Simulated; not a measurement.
# S4Li2Nb2, PBE: a self-consistent calculation at fixed positions

Program: an electronic-structure code (development build), plane waves with its own PAW datasets. The cell is strained, with displaced atoms. It was generated, and needn't be a real material.

## Input

Lengths are in Å, energies in eV and positions fractional. Keys for the starting density, mixing and convergence are left out.

```yaml
crystal:
  lattice:
    - [1.629336, 2.849611, -0.005268]
    - [-1.642438, 2.857175, -0.014921]
    - [0.037385, -0.045141, 12.702905]
  atoms:
    - { symbol: S, position: [0.255855, 0.434698, 0.118301] }
    - { symbol: S, position: [0.601816, 0.71421, 0.622493] }
    - { symbol: S, position: [0.387443, 0.294168, 0.368249] }
    - { symbol: S, position: [0.746025, 0.642809, 0.869638] }
    - { symbol: Li, position: [0.046673, 0.986247, 0.001204] }
    - { symbol: Li, position: [0.912005, 0.066021, 0.492264] }
    - { symbol: Nb, position: [0.064317, 0.982909, 0.264284] }
    - { symbol: Nb, position: [0.935395, 0.067646, 0.750227] }
kpoints:
  mp_grid: { grid: [6, 6, 2], shift: [0.0, 0.0, 0.5] }
magnetization:
  spin_polarized: false
scf:
  occupations: { method: fermi_dirac }
  lower_state_search: "off"
hamiltonian:
  pseudopotentials: { kind: paw }
  xc: pbe
basis:
  ecutwfc: 420
```

## Result

- Free energy: -13130.3756 eV per cell, -1641.2969 eV per atom (its zero depends on the PAW datasets)
- Energy extrapolated to zero smearing: -13130.3654 eV per cell
- Valence electrons: 56
- k-points at the start of the run: 36
- Spin: not polarised

Electrons near each atom are the smooth valence density's integral over a sphere (radii in Å: S 1.32, Li 1.40, Nb 1.40). The spheres may overlap, only waves up to 11 Å⁻¹ are summed, and the values aren't ionic charges.

| Atom | Electrons |
|---|---|
| S 1 | 5.46 |
| S 2 | 5.56 |
| S 3 | 5.90 |
| S 4 | 5.71 |
| Li 5 | 3.14 |
| Li 6 | 3.15 |
| Nb 7 | 11.74 |
| Nb 8 | 11.68 |

Long-wave Fourier components of the smooth valence density, as the integral over the cell of the density times exp(-iG·r), in electrons:

| h k l | d, Å | Re | Im |
|---|---|---|---|
| 0 0 1 | 12.703 | -0.94 | -0.03 |
| 0 0 2 | 6.351 | -16.9 | 2.16 |
| 0 0 3 | 4.234 | 2.73 | -0.86 |
| 0 0 4 | 3.176 | 6.20 | -3.89 |
| 1 1 0 | 2.853 | 11.4 | -1.42 |
| 0 1 0 | 2.844 | 10.7 | -1.56 |
| 1 0 0 | 2.833 | 11.1 | 0.33 |
| 1 1 -1 | 2.788 | -4.95 | 0.66 |
| 0 1 -1 | 2.780 | -0.28 | 1.44 |
| 1 1 1 | 2.780 | 2.77 | -0.29 |
| 0 1 1 | 2.770 | -4.05 | 1.18 |
| 1 0 1 | 2.766 | -7.93 | -1.34 |
| 1 0 -1 | 2.764 | 12.1 | -1.27 |
| 1 1 -2 | 2.610 | -7.32 | 1.36 |

This state isn't known to be the ground state.
